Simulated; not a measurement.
# Bi2Re3Te2S4, r2SCAN with spin-orbit coupling: a self-consistent calculation at fixed positions

Program: an electronic-structure code (development build), plane waves with its own PAW datasets. The cell is a known structure type with other elements put in, then strained and with its atoms displaced. It was generated, and needn't be a real material.

## Input

Lengths are in Å, energies in eV and positions fractional. Keys for the starting density, mixing and convergence are left out.

```yaml
crystal:
  lattice:
    - [4.071024, 0.081662, -0.031187]
    - [-1.964791, 3.571838, 0.206626]
    - [-2.161729, 2.22286, 19.349999]
  atoms:
    - { symbol: Bi, position: [0.070774, 0.91629, 0.149403] }
    - { symbol: Bi, position: [0.946195, 0.056331, 0.837722] }
    - { symbol: Re, position: [0.783816, 0.238949, 0.32631] }
    - { symbol: Re, position: [0.187404, 0.773519, 0.663342] }
    - { symbol: Re, position: [0.527106, 0.527282, 0.495019] }
    - { symbol: Te, position: [0.698074, 0.306313, 0.080852] }
    - { symbol: Te, position: [0.305385, 0.667645, 0.926813] }
    - { symbol: S, position: [0.411703, 0.60624, 0.248631] }
    - { symbol: S, position: [0.603153, 0.43566, 0.759979] }
    - { symbol: S, position: [0.166347, 0.831407, 0.419667] }
    - { symbol: S, position: [0.858883, 0.143195, 0.580412] }
kpoints:
  mp_grid: { grid: [5, 5, 1], shift: [0.5, 0.5, 0.0] }
magnetization:
  noncollinear: true
  spin_orbit: true
scf:
  occupations: { method: fermi_dirac }
hamiltonian:
  pseudopotentials: { kind: paw_fr }
  xc: r2scan
basis:
  ecutwfc: 500
```

## Result

- Free energy: -74899.2799 eV per cell, -6809.0254 eV per atom (its zero depends on the PAW datasets)
- Energy extrapolated to zero smearing: -74899.0731 eV per cell
- Valence electrons: 131
- k-points at the start of the run: 13
- Spin: spinor wavefunctions, with every site's spin moment under 0.01 μB

Electrons near each atom are the smooth valence density's integral over a sphere (radii in Å: Bi 1.40, Re 1.40, Te 1.40, S 1.32). The spheres may overlap, only waves up to 11 Å⁻¹ are summed, and the values aren't ionic charges.

| Atom | Electrons |
|---|---|
| Bi 1 | 13.00 |
| Bi 2 | 12.83 |
| Re 3 | 12.98 |
| Re 4 | 12.98 |
| Re 5 | 13.06 |
| Te 6 | 14.31 |
| Te 7 | 14.16 |
| S 8 | 5.22 |
| S 9 | 5.25 |
| S 10 | 5.19 |
| S 11 | 5.16 |

Long-wave Fourier components of the smooth valence density, as its integral over the cell times exp(-iG·r), in electrons:

| h k l | d, Å | Re | Im |
|---|---|---|---|
| 0 0 1 | 19.186 | 5.19 | -0.94 |
| 0 0 2 | 9.593 | 0.84 | -1.10 |
| 0 0 3 | 6.395 | -10.1 | -1.75 |
| 0 0 4 | 4.796 | -18.9 | -2.47 |
| 0 0 5 | 3.837 | -27.1 | -0.86 |
| 0 1 1 | 3.615 | -6.87 | -0.82 |
| 1 0 0 | 3.606 | 4.53 | 1.31 |
| 0 1 0 | 3.564 | -1.78 | 3.33 |
| 1 0 -1 | 3.560 | -6.81 | -4.65 |
| 0 1 2 | 3.542 | -11.4 | -0.44 |
| 1 0 1 | 3.528 | 19.4 | 0.88 |
| 1 -1 -1 | 3.488 | 2.78 | -3.79 |
| 1 -1 -2 | 3.437 | 26.3 | -0.79 |
| 1 -1 0 | 3.427 | -10.2 | -1.91 |

A later search on this cell and these settings reached a lower state, so the state above isn't the ground state.
